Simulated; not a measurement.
# HoSi2Eu, PBE: a self-consistent calculation at fixed positions

Program: an electronic-structure code (development build), plane waves with its own PAW datasets. The cell is a known structure type with other elements put in, at an estimated volume. It was generated, and needn't be a real material.

## Input

Lengths are in Å, energies in eV and positions fractional. Keys for the starting density, mixing and convergence are left out.

```yaml
crystal:
  lattice:
    - [1.96807122, 3.40879889, 0.0]
    - [-1.96807122, 3.40879889, 0.0]
    - [0.0, -2.27252929, 6.58184205]
  atoms:
    - { symbol: Ho, position: [0.0, 0.0, 0.0], spin: 4.0 }
    - { symbol: Si, position: [0.25749, 0.25749, 0.77247] }
    - { symbol: Si, position: [0.74251, 0.74251, 0.22753] }
    - { symbol: Eu, position: [0.5, 0.5, 0.5], spin: 7.0 }
kpoints:
  mp_grid: { grid: [5, 5, 3], shift: [0.0, 0.0, 0.5] }
magnetization:
  spin_polarized: true
scf:
  occupations: { method: fermi_dirac }
hamiltonian:
  pseudopotentials: { kind: paw }
  xc: pbe
basis:
  ecutwfc: 420
```

## Result

- Free energy: -21357.7445 eV per cell, -5339.4361 eV per atom (its zero depends on the PAW datasets)
- Energy extrapolated to zero smearing: -21357.6145 eV per cell
- Valence electrons: 46
- k-points at the start of the run: 24
- Spin: collinear
- Total spin moment of the cell: about 10.6 μB

Electrons near each atom are the smooth valence density's integral over a sphere (radii in Å: Ho 1.40, Si 1.40, Eu 1.40). The spheres may overlap, only waves up to 11 Å⁻¹ are summed, and the values aren't ionic charges. The spin moments are the program's own, from other spheres that don't overlap.

| Atom | Electrons | Spin moment, μB |
|---|---|---|
| Ho 1 | 19.08 | 3.81 |
| Si 2 | 3.38 | -0.01 |
| Si 3 | 3.38 | -0.01 |
| Eu 4 | 14.87 | 6.47 |

Long-wave Fourier components of the smooth valence density, as its integral over the cell times exp(-iG·r), in electrons:

| h k l | d, Å | Re | Im |
|---|---|---|---|
| 0 0 1 | 6.582 | 4.93 | 0.00 |
| 0 1 0 | 3.359 | 3.74 | 0.00 |
| 1 1 -1 | 3.359 | 3.74 | 0.00 |
| 1 0 0 | 3.359 | 3.74 | 0.00 |
| 0 0 2 | 3.291 | 22.0 | 0.00 |
| 0 1 -1 | 3.222 | 21.7 | 0.00 |
| 1 1 0 | 3.222 | 21.7 | 0.00 |
| 1 0 -1 | 3.222 | 21.7 | 0.00 |
| 0 1 1 | 2.805 | 23.5 | 0.00 |
| 1 0 1 | 2.805 | 23.5 | 0.00 |
| 1 1 -2 | 2.805 | 23.5 | 0.00 |
| 0 1 -2 | 2.580 | 3.37 | 0.00 |
| 1 0 -2 | 2.580 | 3.37 | 0.00 |
| 1 1 1 | 2.580 | 3.37 | 0.00 |

This state isn't known to be the ground state. An open f shell has many self-consistent states, and a run often ends in a higher one.
